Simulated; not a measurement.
# S2YRb, PBE: a self-consistent calculation at fixed positions

Program: an electronic-structure code (development build), plane waves with its own PAW datasets. The cell is a known structure type with other elements put in, then strained and with its atoms displaced. It was generated, and needn't be a real material.

## Input

Lengths are in Å, energies in eV and positions fractional. Keys for the starting density, mixing and convergence are left out.

```yaml
crystal:
  lattice:
    - [2.008365, 3.580127, -0.002525]
    - [-2.089784, 3.627135, -0.006247]
    - [-2.055635, 1.215174, 7.692818]
  atoms:
    - { symbol: S, position: [0.207994, 0.51538, 0.731823] }
    - { symbol: S, position: [0.742962, 0.496279, 0.274267] }
    - { symbol: "Y", position: [0.573222, 0.960073, 0.561491] }
    - { symbol: Rb, position: [0.020302, 0.967024, 0.026235] }
kpoints:
  mp_grid: { grid: [5, 5, 3], shift: [0.0, 0.0, 0.5] }
magnetization:
  spin_polarized: false
scf:
  occupations: { method: fermi_dirac }
  lower_state_search: "off"
hamiltonian:
  pseudopotentials: { kind: paw }
  xc: pbe
basis:
  ecutwfc: 420
```

## Result

- Free energy: -8926.0491 eV per cell, -2231.5123 eV per atom (its zero depends on the PAW datasets)
- Energy extrapolated to zero smearing: -8926.0487 eV per cell
- Valence electrons: 32
- k-points at the start of the run: 38
- Spin: not polarised

Electrons near each atom are the smooth valence density's integral over a sphere (radii in Å: S 1.32, Y 1.40, Rb 1.40). The spheres may overlap, only waves up to 11 Å⁻¹ are summed, and the values aren't ionic charges.

| Atom | Electrons |
|---|---|
| S 1 | 5.46 |
| S 2 | 5.21 |
| Y 3 | 8.77 |
| Rb 4 | 7.52 |

Long-wave Fourier components of the smooth valence density, as the integral over the cell of the density times exp(-iG·r), in electrons:

| h k l | d, Å | Re | Im |
|---|---|---|---|
| 0 0 1 | 7.696 | -2.55 | 2.14 |
| 0 0 2 | 3.848 | 2.51 | -6.04 |
| 1 1 0 | 3.561 | -1.32 | 1.69 |
| 0 1 1 | 3.553 | -0.51 | 0.98 |
| 1 0 0 | 3.487 | 0.33 | 2.15 |
| 0 1 0 | 3.437 | 3.97 | 2.73 |
| 1 1 1 | 3.437 | 3.35 | -4.45 |
| 1 0 -1 | 3.373 | 4.31 | -1.42 |
| 1 1 -1 | 3.060 | 15.0 | 2.73 |
| 0 1 2 | 3.049 | 14.2 | -3.54 |
| 1 0 1 | 3.010 | 12.6 | -4.30 |
| 0 1 -1 | 2.842 | 0.69 | -1.52 |
| 1 1 2 | 2.837 | 2.62 | 3.27 |
| 1 0 -2 | 2.803 | -0.13 | -0.54 |

This state isn't known to be the ground state.
